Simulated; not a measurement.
# O6H6Dy2, a composed functional: a self-consistent calculation at fixed positions

Program: an electronic-structure code (development build), plane waves with its own PAW datasets. The cell is a known structure type with other elements put in, at an estimated volume. It was generated, and needn't be a real material.

## Input

Lengths are in Å, energies in eV and positions fractional. Keys for the starting density, mixing and convergence are left out.

```yaml
crystal:
  lattice:
    - [6.20880097, 0.0, 0.0]
    - [-3.10440049, 5.37698439, 0.0]
    - [0.0, 0.0, 3.51445297]
  atoms:
    - { symbol: O, position: [0.3958, 0.3116, 0.25] }
    - { symbol: O, position: [0.0842, 0.3958, 0.75] }
    - { symbol: O, position: [0.6884, 0.0842, 0.25] }
    - { symbol: O, position: [0.6042, 0.6884, 0.75] }
    - { symbol: O, position: [0.9158, 0.6042, 0.25] }
    - { symbol: O, position: [0.3116, 0.9158, 0.75] }
    - { symbol: H, position: [0.258456, 0.143656, 0.25] }
    - { symbol: H, position: [0.1148, 0.258456, 0.75] }
    - { symbol: H, position: [0.856344, 0.1148, 0.25] }
    - { symbol: H, position: [0.741544, 0.856344, 0.75] }
    - { symbol: H, position: [0.8852, 0.741544, 0.25] }
    - { symbol: H, position: [0.143656, 0.8852, 0.75] }
    - { symbol: Dy, position: [0.33333, 0.66667, 0.25] }
    - { symbol: Dy, position: [0.66666, 0.33333, 0.75] }
kpoints:
  mp_grid: { grid: [4, 4, 5], shift: [0.0, 0.0, 0.5] }
magnetization:
  spin_polarized: false
scf:
  occupations: { method: gaussian, width: 0.2399 }
  lower_state_search: standard
hamiltonian:
  pseudopotentials: { kind: paw }
  xc: { exchange: r2scan, correlation: pbesol }
basis:
  ecutwfc: 500
```

## Result

- Free energy: -24778.6072 eV per cell, -1769.9005 eV per atom (its zero depends on the PAW datasets)
- Energy extrapolated to zero smearing: -24778.3597 eV per cell
- Valence electrons: 82
- k-points at the start of the run: 42 (the crystal's symmetry wasn't imposed)
- Spin: not polarised

Electrons near each atom are the smooth valence density's integral over a sphere (radii in Å: O 0.95, H 0.66, Dy 1.40). The spheres may overlap, only waves up to 11 Å⁻¹ are summed, and the values aren't ionic charges.

| Atom | Electrons |
|---|---|
| O 1 | 5.92 |
| O 2 | 5.92 |
| O 3 | 5.92 |
| O 4 | 5.92 |
| O 5 | 5.92 |
| O 6 | 5.92 |
| H 7 | 1.09 |
| H 8 | 1.09 |
| H 9 | 1.09 |
| H 10 | 1.09 |
| H 11 | 1.09 |
| H 12 | 1.09 |
| Dy 13 | 17.76 |
| Dy 14 | 17.76 |

Long-wave Fourier components of the smooth valence density, as its integral over the cell times exp(-iG·r), in electrons:

| h k l | d, Å | Re | Im |
|---|---|---|---|
| 0 1 0 | 5.377 | -18.3 | 0.00 |
| 1 -1 0 | 5.377 | -18.3 | 0.00 |
| 1 0 0 | 5.377 | -18.3 | 0.00 |
| 0 0 1 | 3.514 | -0.05 | 0.00 |
| 1 -2 0 | 3.104 | 14.6 | 0.00 |
| 1 1 0 | 3.104 | 14.6 | 0.00 |
| 2 -1 0 | 3.104 | 14.6 | 0.00 |
| 0 1 1 | 2.942 | 13.6 | 0.00 |
| 0 1 -1 | 2.942 | -13.5 | 0.00 |
| 1 -1 1 | 2.942 | 13.6 | 0.00 |
| 1 -1 -1 | 2.942 | -13.5 | 0.00 |
| 1 0 1 | 2.942 | -13.5 | 0.00 |
| 1 0 -1 | 2.942 | 13.6 | 0.00 |
| 0 2 0 | 2.688 | -12.5 | 0.00 |

This state isn't known to be the ground state.
